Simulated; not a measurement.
# Be2Se2, r2SCANh: a self-consistent calculation at fixed positions

Program: an electronic-structure code (development build), plane waves with its own PAW datasets. The cell is strained, with displaced atoms. It was generated, and needn't be a real material.

## Input

Lengths are in Å, energies in eV and positions fractional. Keys for the starting density, mixing and convergence are left out.

```yaml
crystal:
  lattice:
    - [-2.494254, -0.028845, 2.436561]
    - [2.436763, -0.032781, 2.37907]
    - [-0.003936, 4.939382, -0.061626]
  atoms:
    - { symbol: Be, position: [0.005002, 0.9999, 0.008186] }
    - { symbol: Be, position: [0.488585, 0.502069, 0.498676] }
    - { symbol: Se, position: [0.998716, 0.500319, 0.245445] }
    - { symbol: Se, position: [0.509389, 0.995738, 0.749183] }
kpoints:
  mp_grid: { grid: [3, 3, 2], shift: [0, 0, 0] }
magnetization:
  spin_polarized: false
scf:
  occupations: { method: fermi_dirac, width: 0.0148 }
hamiltonian:
  pseudopotentials: { kind: paw }
  xc: r2scanh
basis:
  ecutwfc: 500
```

## Result

The hybrid ran on the mesh above. Its free energy and density were then corrected to a 5×5×4 mesh, by adding the change that an r2SCAN run showed between the two meshes.

- Free energy: -11145.6399 eV per cell, -2786.4100 eV per atom (its zero depends on the PAW datasets)
- Valence electrons: 36
- k-points at the start of the run: 10
- Spin: not polarised

Electrons near each atom are the smooth valence density's integral over a sphere (radii in Å: Be 1.31, Se 1.40). The spheres may overlap, only waves up to 11 Å⁻¹ are summed, and the values aren't ionic charges.

| Atom | Electrons |
|---|---|
| Be 1 | 2.66 |
| Be 2 | 2.60 |
| Se 3 | 15.51 |
| Se 4 | 15.47 |

Long-wave Fourier components of the smooth valence density, as the integral over the cell of the density times exp(-iG·r), in electrons:

| h k l | d, Å | Re | Im |
|---|---|---|---|
| 0 0 1 | 4.938 | 0.32 | -0.05 |
| 1 0 0 | 3.486 | 0.03 | 0.72 |
| 0 1 0 | 3.404 | 0.00 | 0.35 |
| 1 0 -1 | 2.870 | 1.97 | 21.3 |
| 0 1 -1 | 2.828 | 0.92 | -21.1 |
| 1 0 1 | 2.825 | 0.83 | -21.1 |
| 0 1 1 | 2.778 | 0.35 | 20.8 |
| 0 0 2 | 2.469 | -18.4 | -0.70 |
| 1 -1 0 | 2.465 | -18.3 | 0.76 |
| 1 1 0 | 2.407 | -18.0 | 0.25 |
| 1 -1 1 | 2.207 | -1.02 | -0.01 |
| 1 -1 -1 | 2.204 | 0.62 | -0.05 |
| 1 1 -1 | 2.185 | 0.12 | -0.01 |
| 1 1 1 | 2.142 | -0.51 | -0.01 |

This state isn't known to be the ground state.
